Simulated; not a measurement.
# CuO2Ca2Cl2, PBE with spin-orbit coupling: a self-consistent calculation at fixed positions

Program: an electronic-structure code (development build), plane waves with its own PAW datasets. The cell is strained, with displaced atoms. It was generated, and needn't be a real material.

## Input

Lengths are in Å, energies in eV and positions fractional. Keys for the starting density, mixing and convergence are left out.

```yaml
crystal:
  lattice:
    - [0.015019, 3.90069, 0.013669]
    - [3.821016, 0.015019, -0.023841]
    - [1.964192, 1.93138, -7.503991]
  atoms:
    - { symbol: Cu, position: [0.991094, 0.015374, 0.011469], spin: 1, spin_axis: [0.24572, 0.24161, -0.93875] }
    - { symbol: O, position: [0.48478, 0.01599, 0.00321] }
    - { symbol: O, position: [0.013875, 0.516007, 0.996494] }
    - { symbol: Ca, position: [0.392919, 0.404258, 0.205113] }
    - { symbol: Ca, position: [0.60328, 0.598924, 0.794674] }
    - { symbol: Cl, position: [0.173469, 0.174545, 0.640319] }
    - { symbol: Cl, position: [0.824375, 0.819103, 0.364314] }
kpoints:
  mp_grid: { grid: [5, 5, 3], shift: [0.0, 0.5, 0.0] }
magnetization:
  noncollinear: true
  spin_orbit: true
scf:
  occupations: { method: gaussian, width: 0.0464 }
hamiltonian:
  pseudopotentials: { kind: paw_fr }
  xc: pbe
basis:
  ecutwfc: 420
```

## Result

- Free energy: -13562.3796 eV per cell, -1937.4828 eV per atom (its zero depends on the PAW datasets)
- Energy extrapolated to zero smearing: -13562.3787 eV per cell
- Valence electrons: 65
- k-points at the start of the run: 75
- Spin: spinor wavefunctions
- Total spin moment of the cell: about (0.0, 0.0, 0.0) μB

Electrons near each atom are the smooth valence density's integral over a sphere (radii in Å: Cu 1.40, O 0.95, Ca 1.40, Cl 1.28). The spheres may overlap, only waves up to 11 Å⁻¹ are summed, and the values aren't ionic charges. The spin moments are the program's own, under a smooth weight round each atom that overlaps its neighbours', so an atom can show some of a neighbour's spin and they needn't add up to the total.

| Atom | Electrons | Spin moment (x, y, z), μB |
|---|---|---|
| Cu 1 | 19.30 | 0.01, 0.01, -0.02 |
| O 2 | 5.70 | 0.00, 0.00, -0.01 |
| O 3 | 5.70 | 0.00, 0.00, 0.00 |
| Ca 4 | 8.49 | 0.00, 0.00, 0.00 |
| Ca 5 | 8.48 | 0.00, 0.00, 0.00 |
| Cl 6 | 6.26 | 0.00, 0.00, 0.00 |
| Cl 7 | 6.26 | 0.00, 0.00, 0.00 |

Long-wave Fourier components of the smooth valence density, as its integral over the cell times exp(-iG·r), in electrons:

| h k l | d, Å | Re | Im |
|---|---|---|---|
| 0 0 1 | 7.498 | 26.3 | -1.15 |
| 1 0 0 | 3.781 | 9.50 | -0.15 |
| 1 0 1 | 3.768 | 8.57 | -1.12 |
| 0 0 2 | 3.749 | 13.1 | -2.22 |
| 0 1 1 | 3.713 | 8.86 | -2.73 |
| 0 1 0 | 3.692 | 8.84 | -1.33 |
| 1 0 -1 | 3.086 | 11.5 | 0.73 |
| 1 0 2 | 3.065 | 11.4 | -1.53 |
| 0 1 2 | 3.054 | 11.5 | -3.86 |
| 0 1 -1 | 3.018 | 11.2 | -0.44 |
| 1 1 1 | 2.740 | 21.9 | -0.64 |
| 1 -1 0 | 2.719 | 21.7 | 1.38 |
| 1 1 2 | 2.577 | 3.99 | -1.68 |
| 1 1 0 | 2.571 | 5.08 | 0.16 |

This state isn't known to be the ground state.
